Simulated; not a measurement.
# NaRhZr2F11, PBE: a self-consistent calculation at fixed positions

Program: an electronic-structure code (development build), plane waves with its own PAW datasets. The cell is a known structure type with other elements put in, then strained and with its atoms displaced. It was generated, and needn't be a real material.

## Input

Lengths are in Å, energies in eV and positions fractional. Keys for the starting density, mixing and convergence are left out.

```yaml
crystal:
  lattice:
    - [4.614346, 3.425636, -0.086974]
    - [4.538238, -3.322995, -0.109501]
    - [3.616331, 0.015526, -7.095872]
  atoms:
    - { symbol: Na, position: [0.002805, 0.998583, 0.998985] }
    - { symbol: Rh, position: [0.993827, 0.984174, 0.484802] }
    - { symbol: Zr, position: [0.501816, 0.494072, 0.760822] }
    - { symbol: Zr, position: [0.493462, 0.482253, 0.23142] }
    - { symbol: F, position: [0.498711, 0.495604, 0.510447] }
    - { symbol: F, position: [0.33719, 0.664198, 0.002089] }
    - { symbol: F, position: [0.668426, 0.343324, 0.006002] }
    - { symbol: F, position: [0.247317, 0.236307, 0.353743] }
    - { symbol: F, position: [0.75574, 0.758052, 0.651612] }
    - { symbol: F, position: [0.27802, 0.284564, 0.870088] }
    - { symbol: F, position: [0.730047, 0.760419, 0.115157] }
    - { symbol: F, position: [0.25347, 0.795668, 0.679702] }
    - { symbol: F, position: [0.195932, 0.772603, 0.327577] }
    - { symbol: F, position: [0.793043, 0.182054, 0.317655] }
    - { symbol: F, position: [0.822581, 0.238693, 0.667179] }
kpoints:
  mp_grid: { grid: [4, 4, 3], shift: [0.5, 0.5, 0.5] }
magnetization:
  spin_polarized: false
scf:
  occupations: { method: fermi_dirac }
  lower_state_search: "off"
hamiltonian:
  pseudopotentials: { kind: paw }
  xc: pbe
basis:
  ecutwfc: 420
```

## Result

- Free energy: -25162.0542 eV per cell, -1677.4703 eV per atom (its zero depends on the PAW datasets)
- Energy extrapolated to zero smearing: -25161.9756 eV per cell
- Valence electrons: 127
- k-points at the start of the run: 24
- Spin: not polarised

Electrons near each atom are the smooth valence density's integral over a sphere (radii in Å: Na 1.40, Rh 1.40, Zr 1.40, F 0.96). The spheres may overlap, only waves up to 11 Å⁻¹ are summed, and the values aren't ionic charges.

| Atom | Electrons |
|---|---|
| Na 1 | 8.41 |
| Rh 2 | 16.69 |
| Zr 3 | 10.99 |
| Zr 4 | 10.24 |
| F 5 | 6.77 |
| F 6 | 6.76 |
| F 7 | 6.78 |
| F 8 | 6.76 |
| F 9 | 6.79 |
| F 10 | 6.86 |
| F 11 | 6.71 |
| F 12 | 6.76 |
| F 13 | 6.79 |
| F 14 | 6.78 |
| F 15 | 6.73 |

Long-wave Fourier components of the smooth valence density, as its integral over the cell times exp(-iG·r), in electrons:

| h k l | d, Å | Re | Im |
|---|---|---|---|
| 0 0 1 | 7.016 | -8.92 | -0.79 |
| 1 0 0 | 5.235 | -3.72 | -0.15 |
| 0 1 0 | 5.117 | -3.20 | 0.73 |
| 1 0 1 | 4.976 | -13.1 | -2.63 |
| 0 1 1 | 4.910 | -13.5 | -4.64 |
| 1 1 1 | 4.546 | -6.22 | -1.74 |
| 1 1 0 | 4.032 | 53.0 | 2.62 |
| 1 0 -1 | 3.696 | -10.2 | 2.94 |
| 0 1 -1 | 3.638 | -8.33 | 3.66 |
| 1 1 2 | 3.631 | 6.00 | 1.65 |
| 0 0 2 | 3.508 | 5.97 | -0.01 |
| 1 0 2 | 3.432 | 39.3 | 5.96 |
| 0 1 2 | 3.422 | 36.3 | 5.96 |
| 1 -1 0 | 3.374 | 34.7 | 1.70 |

This state isn't known to be the ground state.
